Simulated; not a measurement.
# In2ZrSb2, PBEsol: a self-consistent calculation at fixed positions

Program: an electronic-structure code (development build), plane waves with its own PAW datasets. The cell is a known structure type with other elements put in, at an estimated volume. It was generated, and needn't be a real material.

## Input

Lengths are in Å, energies in eV and positions fractional. Keys for the starting density, mixing and convergence are left out.

```yaml
crystal:
  lattice:
    - [2.292336, 3.970437, 0.0]
    - [-2.292336, 3.970437, 0.0]
    - [0.0, 0.0, 7.861183]
  atoms:
    - { symbol: In, position: [0.3333, 0.3334, 0.6311] }
    - { symbol: In, position: [0.6667, 0.6666, 0.3689] }
    - { symbol: Zr, position: [0.0, 0.0, 0.0] }
    - { symbol: Sb, position: [0.3333, 0.3334, 0.2688] }
    - { symbol: Sb, position: [0.6667, 0.6666, 0.7312] }
kpoints:
  mp_grid: { grid: [5, 5, 3], shift: [0.0, 0.0, 0.0] }
magnetization:
  spin_polarized: false
scf:
  occupations: { method: gaussian, width: 0.0279 }
  lower_state_search: "off"
hamiltonian:
  pseudopotentials: { kind: paw }
  xc: pbesol
basis:
  ecutwfc: 420
```

## Result

- Free energy: -27993.2221 eV per cell, -5598.6444 eV per atom (its zero depends on the PAW datasets)
- Energy extrapolated to zero smearing: -27993.2212 eV per cell
- Valence electrons: 68
- k-points at the start of the run: 24
- Spin: not polarised

Electrons near each atom are the smooth valence density's integral over a sphere (radii in Å: In 1.40, Zr 1.40, Sb 1.40). The spheres may overlap, only waves up to 11 Å⁻¹ are summed, and the values aren't ionic charges.

| Atom | Electrons |
|---|---|
| In 1 | 11.62 |
| In 2 | 11.62 |
| Zr 3 | 9.70 |
| Sb 4 | 13.23 |
| Sb 5 | 13.23 |

Long-wave Fourier components of the smooth valence density, as its integral over the cell times exp(-iG·r), in electrons:

| h k l | d, Å | Re | Im |
|---|---|---|---|
| 0 0 1 | 7.861 | -8.68 | 0.00 |
| 0 1 0 | 3.970 | -12.5 | 0.00 |
| 1 0 0 | 3.970 | -12.5 | 0.00 |
| 1 1 0 | 3.970 | -12.5 | 0.00 |
| 0 0 2 | 3.931 | -14.7 | 0.00 |
| 0 1 1 | 3.544 | 7.53 | 0.00 |
| 0 1 -1 | 3.544 | 20.3 | 0.00 |
| 1 0 1 | 3.544 | 7.52 | 0.00 |
| 1 0 -1 | 3.544 | 20.3 | 0.00 |
| 1 1 1 | 3.544 | 20.3 | 0.00 |
| 1 1 -1 | 3.544 | 7.52 | 0.00 |
| 0 1 2 | 2.793 | 5.11 | 0.00 |
| 0 1 -2 | 2.793 | 22.7 | 0.00 |
| 1 0 2 | 2.793 | 5.10 | 0.00 |

This state isn't known to be the ground state.
